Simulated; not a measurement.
# F6CdPd, PBEsol with spin-orbit coupling: a self-consistent calculation at fixed positions

Program: an electronic-structure code (development build), plane waves with its own PAW datasets. The cell is strained, with displaced atoms. It was generated, and needn't be a real material.

## Input

Lengths are in Å, energies in eV and positions fractional. Keys for the starting density, mixing and convergence are left out.

```yaml
crystal:
  lattice:
    - [5.123077, 0.016912, 0.025835]
    - [-2.546892, 4.322507, 0.044095]
    - [-2.532262, 1.497359, 4.858508]
  atoms:
    - { symbol: F, position: [0.231199, 0.071818, 0.757797] }
    - { symbol: F, position: [0.950247, 0.40166, 0.736431] }
    - { symbol: F, position: [0.589866, 0.75109, 0.786701] }
    - { symbol: F, position: [0.74836, 0.933181, 0.215639] }
    - { symbol: F, position: [0.083185, 0.581904, 0.29918] }
    - { symbol: F, position: [0.399281, 0.245016, 0.302624] }
    - { symbol: Cd, position: [0.4737, 0.509572, 0.476861] }
    - { symbol: Pd, position: [0.985927, 0.0345, 0.016687], spin: 1, spin_axis: [0.10927, -0.74884, -0.65369] }
kpoints:
  mp_grid: { grid: [4, 5, 4], shift: [0.0, 0.5, 0.0] }
magnetization:
  noncollinear: true
  spin_orbit: true
scf:
  occupations: { method: cold, width: 0.2372 }
hamiltonian:
  pseudopotentials: { kind: paw_fr }
  xc: pbesol
total_charge: 1
basis:
  ecutwfc: 420
```

## Result

- Free energy: -19894.8052 eV per cell, -2486.8506 eV per atom (its zero depends on the PAW datasets)
- Energy extrapolated to zero smearing: -19894.8320 eV per cell
- Valence electrons: 79
- k-points at the start of the run: 80
- Spin: spinor wavefunctions
- Total spin moment of the cell: about (-0.2, -0.8, -0.3) μB

Electrons near each atom are the smooth valence density's integral over a sphere (radii in Å: F 0.96, Cd 1.40, Pd 1.40). The spheres may overlap, only waves up to 11 Å⁻¹ are summed, and the values aren't ionic charges. The spin moments are the program's own, under a smooth weight round each atom that overlaps its neighbours', so an atom can show some of a neighbour's spin and they needn't add up to the total.

| Atom | Electrons | Spin moment (x, y, z), μB |
|---|---|---|
| F 1 | 6.53 | -0.04, -0.12, -0.05 |
| F 2 | 6.60 | -0.03, -0.10, -0.04 |
| F 3 | 6.51 | -0.02, -0.07, -0.03 |
| F 4 | 6.72 | -0.03, -0.10, -0.04 |
| F 5 | 6.60 | -0.02, -0.08, -0.04 |
| F 6 | 6.68 | -0.02, -0.09, -0.04 |
| Cd 7 | 19.17 | -0.03, -0.10, -0.04 |
| Pd 8 | 17.58 | -0.07, -0.20, -0.08 |

Long-wave Fourier components of the smooth valence density, as its integral over the cell times exp(-iG·r), in electrons:

| h k l | d, Å | Re | Im |
|---|---|---|---|
| 0 0 1 | 4.851 | -3.37 | -3.29 |
| 1 0 0 | 4.257 | -0.24 | -2.95 |
| 1 -1 -1 | 4.214 | 0.48 | 6.91 |
| 0 1 0 | 4.121 | -1.35 | -2.69 |
| 0 1 1 | 3.764 | 30.4 | 0.41 |
| 1 -1 0 | 3.755 | 27.4 | 9.63 |
| 1 0 -1 | 3.743 | 25.4 | 5.30 |
| 1 0 1 | 2.840 | 22.1 | 7.93 |
| 1 -1 -2 | 2.809 | 18.3 | 2.11 |
| 0 1 -1 | 2.751 | 25.8 | -1.16 |
| 2 -1 -1 | 2.561 | 10.4 | 6.21 |
| 1 1 0 | 2.522 | 6.90 | -0.14 |
| 1 -2 -1 | 2.508 | 1.89 | 6.48 |
| 0 1 2 | 2.445 | -3.77 | -8.96 |

This state isn't known to be the ground state.
